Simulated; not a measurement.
# Si2Se2F2, r2SCAN: a self-consistent calculation at fixed positions

Program: an electronic-structure code (development build), plane waves with its own PAW datasets. The cell is a known structure type with other elements put in, then strained and with its atoms displaced. It was generated, and needn't be a real material.

## Input

Lengths are in Å, energies in eV and positions fractional. Keys for the starting density, mixing and convergence are left out.

```yaml
crystal:
  lattice:
    - [3.446431, -0.008323, 0.026006]
    - [-0.008323, 3.536544, -0.036527]
    - [0.059991, -0.084263, 8.035158]
  atoms:
    - { symbol: Si, position: [0.004234, 0.03221, 0.018895] }
    - { symbol: Si, position: [0.45761, 0.497602, 0.984878] }
    - { symbol: Se, position: [0.522511, 0.9582, 0.636108] }
    - { symbol: Se, position: [0.006245, 0.530067, 0.375645] }
    - { symbol: F, position: [0.513064, 0.014153, 0.230236] }
    - { symbol: F, position: [0.981794, 0.532097, 0.745871] }
kpoints:
  mp_grid: { grid: [5, 5, 3], shift: [0.5, 0.5, 0.0] }
magnetization:
  spin_polarized: false
scf:
  occupations: { method: fermi_dirac }
  lower_state_search: "off"
hamiltonian:
  pseudopotentials: { kind: paw }
  xc: r2scan
basis:
  ecutwfc: 500
```

## Result

- Free energy: -13846.9277 eV per cell, -2307.8213 eV per atom (its zero depends on the PAW datasets)
- Energy extrapolated to zero smearing: -13846.8610 eV per cell
- Valence electrons: 54
- k-points at the start of the run: 38
- Spin: not polarised

Electrons near each atom are the smooth valence density's integral over a sphere (radii in Å: Si 1.40, Se 1.40, F 0.96). The spheres may overlap, only waves up to 11 Å⁻¹ are summed, and the values aren't ionic charges.

| Atom | Electrons |
|---|---|
| Si 1 | 3.21 |
| Si 2 | 3.19 |
| Se 3 | 14.50 |
| Se 4 | 14.51 |
| F 5 | 6.65 |
| F 6 | 6.63 |

Long-wave Fourier components of the smooth valence density, as its integral over the cell times exp(-iG·r), in electrons:

| h k l | d, Å | Re | Im |
|---|---|---|---|
| 0 0 1 | 8.033 | -13.3 | 0.71 |
| 0 0 2 | 4.017 | -9.84 | -1.70 |
| 0 1 0 | 3.536 | -0.15 | 5.60 |
| 1 0 0 | 3.446 | 0.15 | 1.88 |
| 0 1 -1 | 3.261 | 3.88 | -8.48 |
| 0 1 1 | 3.212 | -0.81 | 0.89 |
| 1 0 1 | 3.184 | -3.11 | -6.33 |
| 1 0 -1 | 3.150 | 0.18 | 4.18 |
| 0 1 -2 | 2.682 | -1.99 | 19.3 |
| 0 0 3 | 2.678 | 15.3 | -2.06 |
| 1 0 2 | 2.635 | 3.24 | 18.8 |
| 0 1 2 | 2.627 | -0.77 | -21.2 |
| 1 0 -2 | 2.596 | -0.54 | -21.4 |
| 1 -1 0 | 2.474 | -26.8 | 0.90 |

This state isn't known to be the ground state.
